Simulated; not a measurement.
# Li2Co2Cu2Cl8, r2SCAN: a self-consistent calculation at fixed positions

Program: an electronic-structure code (development build), plane waves with its own PAW datasets. The cell is a known structure type with other elements put in, at an estimated volume. It was generated, and needn't be a real material.

## Input

Lengths are in Å, energies in eV and positions fractional. Keys for the starting density, mixing and convergence are left out.

```yaml
crystal:
  lattice:
    - [3.65593592, 5.54466729, 0.0]
    - [3.65593592, -5.54466729, 0.0]
    - [0.0, 0.0, -8.0716025]
  atoms:
    - { symbol: Li, position: [0.6637, 0.3363, 0.75] }
    - { symbol: Li, position: [0.3363, 0.6637, 0.25] }
    - { symbol: Co, position: [0.0, 0.0, 0.0] }
    - { symbol: Co, position: [0.0, 0.0, 0.5] }
    - { symbol: Cu, position: [0.35663, 0.64337, 0.75] }
    - { symbol: Cu, position: [0.64337, 0.35663, 0.25] }
    - { symbol: Cl, position: [0.72025, 0.76075, 0.75] }
    - { symbol: Cl, position: [0.27975, 0.23925, 0.25] }
    - { symbol: Cl, position: [0.76075, 0.72025, 0.25] }
    - { symbol: Cl, position: [0.23925, 0.27975, 0.75] }
    - { symbol: Cl, position: [0.246, 0.754, 0.96772] }
    - { symbol: Cl, position: [0.754, 0.246, 0.46772] }
    - { symbol: Cl, position: [0.754, 0.246, 0.03228] }
    - { symbol: Cl, position: [0.246, 0.754, 0.53228] }
kpoints:
  mp_grid: { grid: [3, 3, 3], shift: [0.5, 0.5, 0.5] }
magnetization:
  spin_polarized: false
scf:
  occupations: { method: fermi_dirac }
  lower_state_search: "off"
hamiltonian:
  pseudopotentials: { kind: paw }
  xc: r2scan
basis:
  ecutwfc: 500
```

## Result

- Free energy: -32613.5549 eV per cell, -2329.5396 eV per atom (its zero depends on the PAW datasets)
- Energy extrapolated to zero smearing: -32613.3524 eV per cell
- Valence electrons: 134
- k-points at the start of the run: 8
- Spin: not polarised

Electrons near each atom are the smooth valence density's integral over a sphere (radii in Å: Li 1.40, Co 1.39, Cu 1.40, Cl 1.28). The spheres may overlap, only waves up to 11 Å⁻¹ are summed, and the values aren't ionic charges.

| Atom | Electrons |
|---|---|
| Li 1 | 2.43 |
| Li 2 | 2.43 |
| Co 3 | 15.69 |
| Co 4 | 15.69 |
| Cu 5 | 18.99 |
| Cu 6 | 18.99 |
| Cl 7 | 6.22 |
| Cl 8 | 6.22 |
| Cl 9 | 6.22 |
| Cl 10 | 6.22 |
| Cl 11 | 6.28 |
| Cl 12 | 6.28 |
| Cl 13 | 6.28 |
| Cl 14 | 6.28 |

Long-wave Fourier components of the smooth valence density, as its integral over the cell times exp(-iG·r), in electrons:

| h k l | d, Å | Re | Im |
|---|---|---|---|
| 1 0 0 | 6.104 | 5.81 | 0.00 |
| 0 1 0 | 6.104 | 5.81 | 0.00 |
| 1 -1 0 | 5.545 | 19.3 | 0.00 |
| 0 1 1 | 4.869 | -27.2 | 0.00 |
| 0 1 -1 | 4.869 | 27.2 | 0.00 |
| 1 0 1 | 4.869 | 27.2 | 0.00 |
| 1 0 -1 | 4.869 | -27.2 | 0.00 |
| 1 -1 1 | 4.570 | -33.6 | 0.00 |
| 1 -1 -1 | 4.570 | 33.6 | 0.00 |
| 0 0 2 | 4.036 | -9.57 | 0.00 |
| 1 1 0 | 3.656 | 62.3 | 0.00 |
| 1 0 2 | 3.367 | 48.4 | 0.00 |
| 1 0 -2 | 3.367 | 48.4 | 0.00 |
| 0 1 2 | 3.367 | 48.4 | 0.00 |

This state isn't known to be the ground state.
